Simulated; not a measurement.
# Cu3Pd3Hg3, PBE with spin-orbit coupling: a self-consistent calculation at fixed positions

Program: an electronic-structure code (development build), plane waves with its own PAW datasets. The cell is a known structure type with other elements put in, then strained and with its atoms displaced. It was generated, and needn't be a real material.

## Input

Lengths are in Å, energies in eV and positions fractional. Keys for the starting density, mixing and convergence are left out.

```yaml
crystal:
  lattice:
    - [3.568729, 6.20621, -0.022406]
    - [-3.500474, 6.166803, -0.012043]
    - [-0.005181, -0.009943, 3.593948]
  atoms:
    - { symbol: Cu, position: [0.591947, 0.360502, 0.518556] }
    - { symbol: Cu, position: [0.381804, 0.008157, 0.574576] }
    - { symbol: Cu, position: [0.033769, 0.592044, 0.486069] }
    - { symbol: Pd, position: [0.983494, 0.036358, 0.494822] }
    - { symbol: Pd, position: [0.350102, 0.32882, 0.005308] }
    - { symbol: Pd, position: [0.706296, 0.689988, 0.971492] }
    - { symbol: Hg, position: [0.24658, 0.74505, 0.914292] }
    - { symbol: Hg, position: [0.75582, 0.003848, 0.989092] }
    - { symbol: Hg, position: [0.000546, 0.275023, 0.953924] }
kpoints:
  mp_grid: { grid: [3, 3, 5], shift: [0.5, 0.5, 0.5] }
magnetization:
  noncollinear: true
  spin_orbit: true
scf:
  occupations: { method: cold, width: 0.0245 }
hamiltonian:
  pseudopotentials: { kind: paw_fr }
  xc: pbe
basis:
  ecutwfc: 420
```

## Result

- Free energy: -82360.4748 eV per cell, -9151.1639 eV per atom (its zero depends on the PAW datasets)
- Energy extrapolated to zero smearing: -82360.4746 eV per cell
- Valence electrons: 171
- k-points at the start of the run: 23
- Spin: spinor wavefunctions, with every site's spin moment under 0.01 μB

Electrons near each atom are the smooth valence density's integral over a sphere (radii in Å: Cu 1.40, Pd 1.40, Hg 1.40). The spheres may overlap, only waves up to 11 Å⁻¹ are summed, and the values aren't ionic charges.

| Atom | Electrons |
|---|---|
| Cu 1 | 18.35 |
| Cu 2 | 18.27 |
| Cu 3 | 18.30 |
| Pd 4 | 17.79 |
| Pd 5 | 17.35 |
| Pd 6 | 17.30 |
| Hg 7 | 18.71 |
| Hg 8 | 18.92 |
| Hg 9 | 18.82 |

Long-wave Fourier components of the smooth valence density, as its integral over the cell times exp(-iG·r), in electrons:

| h k l | d, Å | Re | Im |
|---|---|---|---|
| 1 1 0 | 6.186 | 2.89 | 10.4 |
| 1 0 0 | 6.167 | 10.3 | -1.94 |
| 0 1 0 | 6.109 | 7.93 | -7.87 |
| 0 0 1 | 3.594 | 7.90 | 21.4 |
| 2 1 0 | 3.579 | -0.06 | -4.44 |
| 1 2 0 | 3.545 | 7.86 | -18.4 |
| 1 -1 0 | 3.534 | -1.38 | -2.82 |
| 1 1 -1 | 3.115 | -18.8 | -1.56 |
| 1 0 -1 | 3.112 | -8.24 | 10.7 |
| 1 1 1 | 3.100 | -1.44 | 1.51 |
| 1 0 1 | 3.098 | 5.18 | 1.63 |
| 0 1 -1 | 3.098 | 0.40 | -0.19 |
| 0 1 1 | 3.097 | -5.58 | 11.4 |
| 2 2 0 | 3.093 | 9.96 | 14.3 |

This state isn't known to be the ground state.
